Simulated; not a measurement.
# OC, r2SCAN: a self-consistent calculation at fixed positions

Program: an electronic-structure code (development build), plane waves with its own PAW datasets. The cell is a known structure type with other elements put in, then strained and with its atoms displaced. It was generated, and needn't be a real material.

## Input

Lengths are in Å, energies in eV and positions fractional. Keys for the starting density, mixing and convergence are left out.

```yaml
crystal:
  lattice:
    - [0.018984, 1.83616, 1.890044]
    - [1.841217, 0.011056, 1.897971]
    - [1.832479, 1.835348, 0.019795]
  atoms:
    - { symbol: O, position: [0.928626, 0.066959, 0.9534] }
    - { symbol: C, position: [0.420047, 0.505105, 0.4392] }
kpoints:
  mp_grid: { grid: [8, 8, 8], shift: [0.0, 0.5, 0.0] }
magnetization:
  spin_polarized: false
scf:
  occupations: { method: fermi_dirac, width: 0.0982 }
  lower_state_search: "off"
hamiltonian:
  pseudopotentials: { kind: paw }
  xc: r2scan
basis:
  ecutwfc: 500
```

## Result

- Free energy: -812.5282 eV per cell, -406.2641 eV per atom (its zero depends on the PAW datasets)
- Energy extrapolated to zero smearing: -812.5270 eV per cell
- Valence electrons: 10
- k-points at the start of the run: 256
- Spin: not polarised

Electrons near each atom are the smooth valence density's integral over a sphere (radii in Å: O 0.95, C 1.06). The spheres may overlap, only waves up to 11 Å⁻¹ are summed, and the values aren't ionic charges.

| Atom | Electrons |
|---|---|
| O 1 | 5.70 |
| C 2 | 3.56 |

Long-wave Fourier components of the smooth valence density, as its integral over the cell times exp(-iG·r), in electrons:

| h k l | d, Å | Re | Im |
|---|---|---|---|
| 1 1 1 | 2.151 | 2.13 | 0.18 |
| 0 1 0 | 2.134 | 1.68 | -1.17 |
| 1 0 0 | 2.122 | 1.77 | 0.79 |
| 0 0 1 | 2.121 | 1.87 | 0.48 |
| 1 1 0 | 1.884 | 3.64 | 0.42 |
| 1 0 1 | 1.830 | 2.53 | 2.44 |
| 0 1 1 | 1.827 | 3.47 | -0.14 |
| 1 2 1 | 1.321 | 1.50 | -0.04 |
| 2 1 1 | 1.317 | 1.03 | 1.10 |
| 0 1 -1 | 1.309 | 1.15 | -0.94 |
| 1 0 -1 | 1.302 | 1.46 | 0.23 |
| 1 1 2 | 1.297 | 1.13 | 0.86 |
| 1 -1 0 | 1.290 | 0.94 | 1.06 |
| 2 2 1 | 1.137 | 0.68 | 0.27 |

This state isn't known to be the ground state.
